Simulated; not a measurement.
# Cd2Na4Se8Ag2, a composed functional: a self-consistent calculation at fixed positions

Program: an electronic-structure code (development build), plane waves with its own PAW datasets. The cell is a known structure type with other elements put in, then strained and with its atoms displaced. It was generated, and needn't be a real material.

## Input

Lengths are in Å, energies in eV and positions fractional. Keys for the starting density, mixing and convergence are left out.

```yaml
crystal:
  lattice:
    - [-5.517012, -0.006643, 0.022974]
    - [2.712577, -0.131263, 10.972283]
    - [2.766104, 6.434883, -0.088487]
  atoms:
    - { symbol: Cd, position: [0.627397, 0.250006, 0.252481] }
    - { symbol: Cd, position: [0.376065, 0.747897, 0.751011] }
    - { symbol: Na, position: [0.191092, 0.385813, 0.751632] }
    - { symbol: Na, position: [0.555016, 0.110025, 0.755809] }
    - { symbol: Na, position: [0.808954, 0.608977, 0.250487] }
    - { symbol: Na, position: [0.449633, 0.891416, 0.250402] }
    - { symbol: Se, position: [0.79147, 0.367661, 0.034659] }
    - { symbol: Se, position: [0.561691, 0.364764, 0.463568] }
    - { symbol: Se, position: [0.890969, 0.138299, 0.461316] }
    - { symbol: Se, position: [0.244324, 0.138585, 0.045506] }
    - { symbol: Se, position: [0.202823, 0.634113, 0.957088] }
    - { symbol: Se, position: [0.441924, 0.636748, 0.540159] }
    - { symbol: Se, position: [0.115951, 0.867365, 0.551174] }
    - { symbol: Se, position: [0.748366, 0.86406, 0.957734] }
    - { symbol: Ag, position: [0.124586, 0.24723, 0.246417] }
    - { symbol: Ag, position: [0.876608, 0.753558, 0.753043] }
kpoints:
  mp_grid: { grid: [4, 2, 3], shift: [0.0, 0.5, 0.0] }
magnetization:
  spin_polarized: false
scf:
  occupations: { method: cold, width: 0.2223 }
  lower_state_search: "off"
hamiltonian:
  pseudopotentials: { kind: paw }
  xc: { exchange: { rpbe: 0.77, b88: 0.23 }, correlation: pbesol }
basis:
  ecutwfc: 420
```

## Result

- Free energy: -81587.1372 eV per cell, -5099.1961 eV per atom (its zero depends on the PAW datasets)
- Energy extrapolated to zero smearing: -81587.1396 eV per cell
- Valence electrons: 242
- k-points at the start of the run: 12
- Spin: not polarised

Electrons near each atom are the smooth valence density's integral over a sphere (radii in Å: Cd 1.40, Na 1.40, Se 1.40, Ag 1.40). The spheres may overlap, only waves up to 11 Å⁻¹ are summed, and the values aren't ionic charges.

| Atom | Electrons |
|---|---|
| Cd 1 | 19.91 |
| Cd 2 | 19.98 |
| Na 3 | 8.15 |
| Na 4 | 8.15 |
| Na 5 | 8.13 |
| Na 6 | 8.14 |
| Se 7 | 15.19 |
| Se 8 | 15.27 |
| Se 9 | 15.32 |
| Se 10 | 15.41 |
| Se 11 | 15.27 |
| Se 12 | 15.33 |
| Se 13 | 15.29 |
| Se 14 | 15.38 |
| Ag 15 | 18.53 |
| Ag 16 | 18.53 |

Long-wave Fourier components of the smooth valence density, as its integral over the cell times exp(-iG·r), in electrons:

| h k l | d, Å | Re | Im |
|---|---|---|---|
| 0 1 0 | 10.981 | 0.11 | -0.60 |
| 0 0 1 | 6.430 | 0.93 | 1.88 |
| 0 1 -1 | 5.608 | 69.5 | 0.45 |
| 0 1 1 | 5.491 | -69.8 | 0.48 |
| 0 2 0 | 5.490 | -76.9 | 0.04 |
| 1 0 -1 | 4.963 | -4.23 | -0.37 |
| 1 -1 0 | 4.938 | -4.25 | 0.47 |
| 1 0 0 | 4.934 | -6.61 | 0.37 |
| 1 -1 -1 | 4.925 | 4.35 | 0.50 |
| 0 2 -1 | 4.226 | 2.56 | 0.76 |
| 1 1 -1 | 4.204 | -25.8 | -0.62 |
| 1 -2 0 | 4.170 | 25.0 | 1.30 |
| 1 1 0 | 4.162 | 24.2 | -1.52 |
| 1 -2 -1 | 4.137 | 24.1 | 1.55 |

This state isn't known to be the ground state.
